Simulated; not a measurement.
# Ir2O4, r2SCAN: a self-consistent calculation at fixed positions

Program: an electronic-structure code (development build), plane waves with its own PAW datasets. The cell is strained, with displaced atoms. It was generated, and needn't be a real material.

## Input

Lengths are in Å, energies in eV and positions fractional. Keys for the starting density, mixing and convergence are left out.

```yaml
crystal:
  lattice:
    - [4.451698, 0.001314, -0.009815]
    - [0.001314, 4.494154, 0.028515]
    - [-0.006882, 0.019992, 3.176028]
  atoms:
    - { symbol: Ir, position: [0.009017, 0.032428, 0.074992] }
    - { symbol: Ir, position: [0.523805, 0.499045, 0.490376] }
    - { symbol: O, position: [0.265378, 0.265192, 0.99473] }
    - { symbol: O, position: [0.228625, 0.787327, 0.399006] }
    - { symbol: O, position: [0.674838, 0.736436, 0.008767] }
    - { symbol: O, position: [0.810671, 0.227078, 0.520373] }
kpoints:
  mp_grid: { grid: [4, 4, 6], shift: [0.5, 0.0, 0.0] }
magnetization:
  spin_polarized: false
scf:
  occupations: { method: methfessel_paxton, width: 0.2202 }
  lower_state_search: "off"
hamiltonian:
  pseudopotentials: { kind: paw }
  xc: r2scan
basis:
  ecutwfc: 500
```

## Result

- Free energy: -26161.1152 eV per cell, -4360.1859 eV per atom (its zero depends on the PAW datasets)
- Energy extrapolated to zero smearing: -26161.1194 eV per cell
- Valence electrons: 58
- k-points at the start of the run: 48
- Spin: not polarised

Electrons near each atom are the smooth valence density's integral over a sphere (radii in Å: Ir 1.40, O 0.95). The spheres may overlap, only waves up to 11 Å⁻¹ are summed, and the values aren't ionic charges.

| Atom | Electrons |
|---|---|
| Ir 1 | 17.78 |
| Ir 2 | 16.78 |
| O 3 | 6.15 |
| O 4 | 5.92 |
| O 5 | 5.77 |
| O 6 | 5.95 |

Long-wave Fourier components of the smooth valence density, as the integral over the cell of the density times exp(-iG·r), in electrons:

| h k l | d, Å | Re | Im |
|---|---|---|---|
| 0 1 0 | 4.494 | 0.70 | -2.68 |
| 1 0 0 | 4.452 | -0.17 | 0.32 |
| 0 0 1 | 3.176 | -0.30 | -7.53 |
| 1 1 0 | 3.164 | 20.7 | -7.17 |
| 1 -1 0 | 3.162 | 20.8 | 2.25 |
| 0 1 1 | 2.609 | 16.1 | -4.33 |
| 1 0 -1 | 2.591 | 14.3 | 0.75 |
| 1 0 1 | 2.580 | 8.93 | -5.83 |
| 0 1 -1 | 2.578 | 11.3 | 3.00 |
| 1 -1 -1 | 2.254 | 12.1 | 4.69 |
| 1 1 1 | 2.248 | -14.6 | -5.77 |
| 0 2 0 | 2.247 | 0.15 | -2.06 |
| 1 1 -1 | 2.235 | -12.2 | 4.34 |
| 1 -1 1 | 2.227 | 10.9 | 0.53 |

This state isn't known to be the ground state.
